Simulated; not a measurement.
# Cd2In4Br8, PBE: a self-consistent calculation at fixed positions

Program: an electronic-structure code (development build), plane waves with its own PAW datasets. The cell is a known structure type with other elements put in, at an estimated volume. It was generated, and needn't be a real material.

## Input

Lengths are in Å, energies in eV and positions fractional. Keys for the starting density, mixing and convergence are left out.

```yaml
crystal:
  lattice:
    - [0.0, 5.801137, 5.801137]
    - [5.801137, 0.0, 5.801137]
    - [5.801137, 5.801137, 0.0]
  atoms:
    - { symbol: Cd, position: [0.0, 0.0, 0.0] }
    - { symbol: Cd, position: [0.25, 0.25, 0.25] }
    - { symbol: In, position: [0.625, 0.625, 0.625] }
    - { symbol: In, position: [0.125, 0.625, 0.625] }
    - { symbol: In, position: [0.625, 0.625, 0.125] }
    - { symbol: In, position: [0.625, 0.125, 0.625] }
    - { symbol: Br, position: [0.386, 0.386, 0.386] }
    - { symbol: Br, position: [0.408, 0.864, 0.864] }
    - { symbol: Br, position: [0.386, 0.386, 0.842] }
    - { symbol: Br, position: [0.864, 0.408, 0.864] }
    - { symbol: Br, position: [0.842, 0.386, 0.386] }
    - { symbol: Br, position: [0.864, 0.864, 0.864] }
    - { symbol: Br, position: [0.386, 0.842, 0.386] }
    - { symbol: Br, position: [0.864, 0.864, 0.408] }
kpoints:
  mp_grid: { grid: [3, 3, 3], shift: [0.0, 0.0, 0.0] }
magnetization:
  spin_polarized: false
scf:
  occupations: { method: fermi_dirac, width: 0.0115 }
  lower_state_search: "off"
hamiltonian:
  pseudopotentials: { kind: paw }
  xc: pbe
basis:
  ecutwfc: 420
```

## Result

- Free energy: -61168.4573 eV per cell, -4369.1755 eV per atom (its zero depends on the PAW datasets)
- Energy extrapolated to zero smearing: -61168.4543 eV per cell
- Valence electrons: 148
- k-points at the start of the run: 4
- Spin: not polarised

Electrons near each atom are the smooth valence density's integral over a sphere (radii in Å: Cd 1.40, In 1.40, Br 1.40). The spheres may overlap, only waves up to 11 Å⁻¹ are summed, and the values aren't ionic charges.

| Atom | Electrons |
|---|---|
| Cd 1 | 18.64 |
| Cd 2 | 18.64 |
| In 3 | 11.53 |
| In 4 | 11.53 |
| In 5 | 11.53 |
| In 6 | 11.53 |
| Br 7 | 6.16 |
| Br 8 | 6.16 |
| Br 9 | 6.16 |
| Br 10 | 6.16 |
| Br 11 | 6.16 |
| Br 12 | 6.16 |
| Br 13 | 6.16 |
| Br 14 | 6.16 |

Long-wave Fourier components of the smooth valence density, as its integral over the cell times exp(-iG·r), in electrons:

| h k l | d, Å | Re | Im |
|---|---|---|---|
| 0 0 1 | 6.699 | -1.31 | 1.31 |
| 0 1 0 | 6.699 | -1.31 | 1.31 |
| 1 0 0 | 6.699 | -1.31 | 1.31 |
| 1 1 1 | 6.699 | -1.31 | -1.31 |
| 0 1 -1 | 4.102 | 32.3 | 0.00 |
| 1 0 -1 | 4.102 | 32.3 | 0.00 |
| 1 1 2 | 4.102 | 32.3 | 0.00 |
| 1 2 1 | 4.102 | 32.3 | 0.00 |
| 1 -1 0 | 4.102 | 32.3 | 0.00 |
| 2 1 1 | 4.102 | 32.3 | 0.00 |
| 0 1 2 | 3.498 | 26.1 | 26.1 |
| 0 2 1 | 3.498 | 26.1 | 26.1 |
| 1 0 2 | 3.498 | 26.1 | 26.1 |
| 1 1 -1 | 3.498 | 26.1 | -26.1 |

This state isn't known to be the ground state.
